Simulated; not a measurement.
# As2, a composed functional: a self-consistent calculation at fixed positions

Program: an electronic-structure code (development build), plane waves with its own PAW datasets. The system is an isolated atom, molecule or cluster in a periodic box.

## Input

Lengths are in Å, energies in eV and positions fractional. Keys for the starting density, mixing and convergence are left out.

```yaml
crystal:
  lattice:
    - [14.440305, 0.0, 0.0]
    - [0.0, 10.986427, 0.0]
    - [0.0, 0.0, 10.211807]
  atoms:
    - { symbol: As, position: [0.283014, 0.160736, 0.341237] }
    - { symbol: As, position: [0.106758, 0.132739, 0.33809] }
kpoints:
  mp_grid: { grid: [1, 1, 1], shift: [0.0, 0.0, 0.0] }
magnetization:
  spin_polarized: false
scf:
  occupations: { method: fermi_dirac }
  lower_state_search: "off"
hamiltonian:
  pseudopotentials: { kind: paw }
  xc: { exchange: { pbe: 0.27, rpbe: 0.73 }, correlation: pbe }
basis:
  ecutwfc: 420
```

## Result

- Free energy: -9718.0513 eV per cell, -4859.0257 eV per atom (its zero depends on the PAW datasets)
- Energy extrapolated to zero smearing: -9718.0503 eV per cell
- Valence electrons: 30
- k-points at the start of the run: 1
- Spin: not polarised

Electrons near each atom are the smooth valence density's integral over a sphere (radii in Å: As 1.40). The spheres may overlap, only waves up to 11 Å⁻¹ are summed, and the values aren't ionic charges.

| Atom | Electrons |
|---|---|
| As 1 | 13.55 |
| As 2 | 13.55 |

Long-wave Fourier components of the smooth valence density, as its integral over the cell times exp(-iG·r), in electrons:

| h k l | d, Å | Re | Im |
|---|---|---|---|
| 1 0 0 | 14.440 | 8.49 | -23.5 |
| 0 1 0 | 10.986 | 17.4 | -22.9 |
| 0 0 1 | 10.212 | -15.3 | -24.3 |
| 1 1 0 | 8.743 | -12.4 | -19.0 |
| 1 -1 0 | 8.743 | 24.1 | -7.53 |
| 1 0 1 | 8.338 | -23.2 | 5.12 |
| 1 0 -1 | 8.338 | 14.8 | 19.0 |
| 0 1 1 | 7.480 | -27.4 | -2.35 |
| 0 1 -1 | 7.480 | 9.67 | 25.8 |
| 2 0 0 | 7.220 | -9.60 | -7.97 |
| 1 1 1 | 6.642 | -9.03 | 19.6 |
| 1 1 -1 | 6.642 | 21.9 | -0.27 |
| 1 -1 1 | 6.642 | -18.4 | -15.6 |
| 1 -1 -1 | 6.642 | -6.28 | 23.5 |

This state isn't known to be the ground state.
